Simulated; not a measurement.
# Nb4Pt4Ir4, a composed functional: a self-consistent calculation at fixed positions

Program: an electronic-structure code (development build), plane waves with its own PAW datasets. The cell is a known structure type with other elements put in, at an estimated volume. It was generated, and needn't be a real material.

## Input

Lengths are in Å, energies in eV and positions fractional. Keys for the starting density, mixing and convergence are left out.

```yaml
crystal:
  lattice:
    - [6.371986, 0.0, 0.0]
    - [0.0, 3.793772, 0.0]
    - [0.0, 0.0, 7.311235]
  atoms:
    - { symbol: Nb, position: [0.0264, 0.25, 0.1687] }
    - { symbol: Nb, position: [0.4736, 0.75, 0.6687] }
    - { symbol: Nb, position: [0.5264, 0.25, 0.3313] }
    - { symbol: Nb, position: [0.9736, 0.75, 0.8313] }
    - { symbol: Pt, position: [0.1506, 0.25, 0.5637] }
    - { symbol: Pt, position: [0.3494, 0.75, 0.0637] }
    - { symbol: Pt, position: [0.6506, 0.25, 0.9363] }
    - { symbol: Pt, position: [0.8494, 0.75, 0.4363] }
    - { symbol: Ir, position: [0.7706, 0.25, 0.6308] }
    - { symbol: Ir, position: [0.7294, 0.75, 0.1308] }
    - { symbol: Ir, position: [0.2706, 0.25, 0.8692] }
    - { symbol: Ir, position: [0.2294, 0.75, 0.3692] }
kpoints:
  mp_grid: { grid: [3, 5, 3], shift: [0.5, 0.5, 0.5] }
magnetization:
  spin_polarized: false
scf:
  occupations: { method: methfessel_paxton, width: 0.0366 }
  lower_state_search: "off"
hamiltonian:
  pseudopotentials: { kind: paw }
  xc: { exchange: r2scan, correlation: pbe }
basis:
  ecutwfc: 500
```

## Result

- Free energy: -116177.1406 eV per cell, -9681.4284 eV per atom (its zero depends on the PAW datasets)
- Energy extrapolated to zero smearing: -116177.1404 eV per cell
- Valence electrons: 192
- k-points at the start of the run: 12
- Spin: not polarised

Electrons near each atom are the smooth valence density's integral over a sphere (radii in Å: Nb 1.40, Pt 1.40, Ir 1.40). The spheres may overlap, only waves up to 11 Å⁻¹ are summed, and the values aren't ionic charges.

| Atom | Electrons |
|---|---|
| Nb 1 | 11.46 |
| Nb 2 | 11.46 |
| Nb 3 | 11.46 |
| Nb 4 | 11.46 |
| Pt 5 | 17.75 |
| Pt 6 | 17.75 |
| Pt 7 | 17.75 |
| Pt 8 | 17.75 |
| Ir 9 | 16.82 |
| Ir 10 | 16.82 |
| Ir 11 | 16.82 |
| Ir 12 | 16.82 |

Long-wave Fourier components of the smooth valence density, as its integral over the cell times exp(-iG·r), in electrons:

| h k l | d, Å | Re | Im |
|---|---|---|---|
| 1 0 1 | 4.804 | -17.2 | 0.00 |
| 1 0 -1 | 4.804 | -17.2 | 0.00 |
| 0 0 2 | 3.656 | 14.8 | 0.00 |
| 0 1 1 | 3.367 | 24.6 | 0.00 |
| 0 1 -1 | 3.367 | -24.6 | 0.00 |
| 2 0 0 | 3.186 | -28.1 | 0.00 |
| 1 0 2 | 3.171 | 11.1 | 0.00 |
| 1 0 -2 | 3.171 | -11.1 | 0.00 |
| 1 1 1 | 2.977 | 3.34 | 0.00 |
| 1 1 -1 | 2.977 | 3.34 | 0.00 |
| 1 -1 1 | 2.977 | -3.34 | 0.00 |
| 1 -1 -1 | 2.977 | -3.34 | 0.00 |
| 2 0 1 | 2.921 | 0.98 | 0.00 |
| 2 0 -1 | 2.921 | -0.98 | 0.00 |

This state isn't known to be the ground state.
